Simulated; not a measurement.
# Hg8Sn2Pd, r2SCAN: a self-consistent calculation at fixed positions

Program: an electronic-structure code (development build), plane waves with its own PAW datasets. The cell is a known structure type with other elements put in, at an estimated volume. It was generated, and needn't be a real material.

## Input

Lengths are in Å, energies in eV and positions fractional. Keys for the starting density, mixing and convergence are left out.

```yaml
crystal:
  lattice:
    - [6.079979, 3.790899, 0.0]
    - [6.079979, -3.790899, 0.0]
    - [0.632833, 0.0, -6.719752]
  atoms:
    - { symbol: Hg, position: [0.16089, 0.16089, 0.351] }
    - { symbol: Hg, position: [0.83911, 0.83911, 0.649] }
    - { symbol: Hg, position: [0.33302, 0.8962, 0.85226] }
    - { symbol: Hg, position: [0.1038, 0.66698, 0.14774] }
    - { symbol: Hg, position: [0.66698, 0.1038, 0.14774] }
    - { symbol: Hg, position: [0.8962, 0.33302, 0.85226] }
    - { symbol: Hg, position: [0.38771, 0.38771, 0.6865] }
    - { symbol: Hg, position: [0.61229, 0.61229, 0.3135] }
    - { symbol: Sn, position: [0.20874, 0.20874, 0.6603] }
    - { symbol: Sn, position: [0.79126, 0.79126, 0.3397] }
    - { symbol: Pd, position: [0.0, 0.0, 0.0] }
kpoints:
  mp_grid: { grid: [3, 3, 3], shift: [0.5, 0.5, 0.0] }
magnetization:
  spin_polarized: false
scf:
  occupations: { method: cold, width: 0.0492 }
  lower_state_search: "off"
hamiltonian:
  pseudopotentials: { kind: paw }
  xc: r2scan
basis:
  ecutwfc: 500
```

## Result

- Free energy: -129668.0912 eV per cell, -11788.0083 eV per atom (its zero depends on the PAW datasets)
- Energy extrapolated to zero smearing: -129668.0902 eV per cell
- Valence electrons: 206
- k-points at the start of the run: 10
- Spin: not polarised

Electrons near each atom are the smooth valence density's integral over a sphere (radii in Å: Hg 1.40, Sn 1.40, Pd 1.40). The spheres may overlap, only waves up to 11 Å⁻¹ are summed, and the values aren't ionic charges.

| Atom | Electrons |
|---|---|
| Hg 1 | 18.79 |
| Hg 2 | 18.79 |
| Hg 3 | 18.90 |
| Hg 4 | 18.90 |
| Hg 5 | 18.90 |
| Hg 6 | 18.90 |
| Hg 7 | 18.80 |
| Hg 8 | 18.80 |
| Sn 9 | 13.48 |
| Sn 10 | 13.48 |
| Pd 11 | 18.08 |

Long-wave Fourier components of the smooth valence density, as its integral over the cell times exp(-iG·r), in electrons:

| h k l | d, Å | Re | Im |
|---|---|---|---|
| 0 0 1 | 6.720 | 11.1 | 0.00 |
| 1 0 0 | 6.426 | 24.9 | 0.00 |
| 0 1 0 | 6.426 | 24.9 | 0.00 |
| 1 1 0 | 6.053 | -5.22 | 0.00 |
| 0 1 1 | 4.764 | 39.2 | 0.00 |
| 1 0 1 | 4.764 | 39.2 | 0.00 |
| 1 1 1 | 4.723 | 44.2 | 0.00 |
| 1 0 -1 | 4.533 | -4.49 | 0.00 |
| 0 1 -1 | 4.533 | -4.49 | 0.00 |
| 1 1 -1 | 4.301 | 28.0 | 0.00 |
| 1 -1 0 | 3.791 | 37.6 | 0.00 |
| 2 1 0 | 3.562 | -19.5 | 0.00 |
| 1 2 0 | 3.562 | -19.5 | 0.00 |
| 0 0 2 | 3.360 | -37.4 | 0.00 |

This state isn't known to be the ground state.
